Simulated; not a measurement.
# Y4Cd4, PBE: a self-consistent calculation at fixed positions

Program: an electronic-structure code (development build), plane waves with its own PAW datasets. The cell is strained, with displaced atoms. It was generated, and needn't be a real material.

## Input

Lengths are in Å, energies in eV and positions fractional. Keys for the starting density, mixing and convergence are left out.

```yaml
crystal:
  lattice:
    - [7.002193, 0.012966, 0.177718]
    - [0.012966, 7.686101, 0.090925]
    - [0.088859, 0.045463, 3.661383]
  atoms:
    - { symbol: "Y", position: [0.254208, 0.242267, 0.51956] }
    - { symbol: "Y", position: [0.22507, 0.748378, 0.541089] }
    - { symbol: "Y", position: [0.73277, 0.251557, 0.512392] }
    - { symbol: "Y", position: [0.730961, 0.731656, 0.502614] }
    - { symbol: Cd, position: [0.995035, 0.011287, 0.015929] }
    - { symbol: Cd, position: [0.991593, 0.497193, 0.009601] }
    - { symbol: Cd, position: [0.513255, 0.999869, 0.028152] }
    - { symbol: Cd, position: [0.506047, 0.491603, 0.024386] }
kpoints:
  mp_grid: { grid: [3, 3, 5], shift: [0.0, 0.5, 0.0] }
magnetization:
  spin_polarized: false
scf:
  occupations: { method: fermi_dirac }
  lower_state_search: "off"
hamiltonian:
  pseudopotentials: { kind: paw }
  xc: pbe
basis:
  ecutwfc: 420
```

## Result

- Free energy: -48414.9349 eV per cell, -6051.8669 eV per atom (its zero depends on the PAW datasets)
- Energy extrapolated to zero smearing: -48414.8032 eV per cell
- Valence electrons: 124
- k-points at the start of the run: 23
- Spin: not polarised

Electrons near each atom are the smooth valence density's integral over a sphere (radii in Å: Y 1.40, Cd 1.40). The spheres may overlap, only waves up to 11 Å⁻¹ are summed, and the values aren't ionic charges.

| Atom | Electrons |
|---|---|
| Y 1 | 8.87 |
| Y 2 | 8.84 |
| Y 3 | 8.91 |
| Y 4 | 8.88 |
| Cd 5 | 18.86 |
| Cd 6 | 18.88 |
| Cd 7 | 18.88 |
| Cd 8 | 18.92 |

Long-wave Fourier components of the smooth valence density, as the integral over the cell of the density times exp(-iG·r), in electrons:

| h k l | d, Å | Re | Im |
|---|---|---|---|
| 0 1 0 | 7.684 | -0.84 | -2.68 |
| 1 0 0 | 6.996 | -0.87 | 3.79 |
| 1 1 0 | 5.180 | 0.16 | -0.15 |
| 1 -1 0 | 5.166 | 0.03 | -1.71 |
| 0 2 0 | 3.842 | 35.3 | -2.19 |
| 0 0 1 | 3.657 | 34.9 | -4.40 |
| 2 0 0 | 3.498 | 35.0 | -5.46 |
| 1 2 0 | 3.372 | 1.03 | 0.12 |
| 1 -2 0 | 3.364 | 0.00 | 6.01 |
| 0 1 1 | 3.334 | -0.25 | -2.73 |
| 1 0 1 | 3.309 | 2.94 | 5.25 |
| 0 1 -1 | 3.272 | 1.02 | -0.91 |
| 2 1 0 | 3.187 | 2.49 | -3.30 |
| 2 -1 0 | 3.180 | -1.81 | -0.05 |

This state isn't known to be the ground state.
